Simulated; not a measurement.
# Gd4In2S10Se, PBE: a self-consistent calculation at fixed positions

Program: an electronic-structure code (development build), plane waves with its own PAW datasets. The cell is a crystal's, with a point defect. It was generated, and needn't be a real material.

## Input

Lengths are in Å, energies in eV and positions fractional. Keys for the starting density, mixing and convergence are left out.

```yaml
crystal:
  lattice:
    - [8.024972, 0.155574, 0.033903]
    - [0.227134, 11.715076, 0.300805]
    - [0.016755, 0.101823, 3.752511]
  atoms:
    - { symbol: Gd, position: [0.462004, 0.172579, 0.509593] }
    - { symbol: Gd, position: [0.538029, 0.833489, 0.495534] }
    - { symbol: Gd, position: [0.956395, 0.327982, 0.515911] }
    - { symbol: Gd, position: [0.029005, 0.675309, 0.510841] }
    - { symbol: In, position: [0.977485, 0.009672, 0.015935] }
    - { symbol: In, position: [0.501971, 0.494273, 0.007377] }
    - { symbol: S, position: [0.837393, 0.096762, 0.487946] }
    - { symbol: S, position: [0.188138, 0.914555, 0.505224] }
    - { symbol: S, position: [0.324562, 0.417977, 0.514414] }
    - { symbol: S, position: [0.672099, 0.584182, 0.495585] }
    - { symbol: S, position: [0.184834, 0.194246, 0.015494] }
    - { symbol: S, position: [0.827465, 0.798808, 0.974571] }
    - { symbol: S, position: [0.674565, 0.303591, 0.019124] }
    - { symbol: S, position: [0.325512, 0.695379, 0.033454] }
    - { symbol: S, position: [0.501057, 0.996103, 0.017305] }
    - { symbol: S, position: [0.002349, 0.500439, 0.001276] }
    - { symbol: Se, position: [0.764543, 0.500335, 0.108445] }
kpoints:
  mp_grid: { grid: [3, 2, 5], shift: [0.0, 0.5, 0.0] }
magnetization:
  spin_polarized: false
scf:
  occupations: { method: fermi_dirac }
  lower_state_search: "off"
hamiltonian:
  pseudopotentials: { kind: paw }
  xc: pbe
basis:
  ecutwfc: 420
```

## Result

- Free energy: -62998.2801 eV per cell, -3705.7812 eV per atom (its zero depends on the PAW datasets)
- Energy extrapolated to zero smearing: -62996.6154 eV per cell
- Valence electrons: 174
- k-points at the start of the run: 15
- Spin: not polarised

Electrons near each atom are the smooth valence density's integral over a sphere (radii in Å: Gd 1.40, In 1.40, S 1.32, Se 1.40). The spheres may overlap, only waves up to 11 Å⁻¹ are summed, and the values aren't ionic charges.

| Atom | Electrons |
|---|---|
| Gd 1 | 15.75 |
| Gd 2 | 15.80 |
| Gd 3 | 15.85 |
| Gd 4 | 15.81 |
| In 5 | 11.50 |
| In 6 | 11.93 |
| S 7 | 5.44 |
| S 8 | 5.19 |
| S 9 | 5.32 |
| S 10 | 5.94 |
| S 11 | 5.28 |
| S 12 | 5.33 |
| S 13 | 5.41 |
| S 14 | 5.24 |
| S 15 | 5.38 |
| S 16 | 5.84 |
| Se 17 | 16.53 |

Long-wave Fourier components of the smooth valence density, as its integral over the cell times exp(-iG·r), in electrons:

| h k l | d, Å | Re | Im |
|---|---|---|---|
| 0 1 0 | 11.696 | -15.0 | -1.39 |
| 1 0 0 | 8.020 | 0.89 | 17.3 |
| 1 1 0 | 6.736 | -6.78 | -14.0 |
| 1 -1 0 | 6.499 | -6.98 | -14.1 |
| 0 2 0 | 5.848 | 5.65 | -0.01 |
| 1 2 0 | 4.814 | -7.25 | 10.3 |
| 1 -2 0 | 4.641 | 5.90 | 16.5 |
| 2 0 0 | 4.010 | 40.9 | 7.72 |
| 0 3 0 | 3.899 | -13.5 | -1.97 |
| 2 1 0 | 3.839 | 27.2 | -0.24 |
| 2 -1 0 | 3.749 | -2.68 | -0.48 |
| 0 0 1 | 3.749 | -15.1 | -7.87 |
| 0 1 1 | 3.626 | -9.11 | 5.70 |
| 1 3 0 | 3.561 | 49.7 | -13.5 |

This state isn't known to be the ground state.
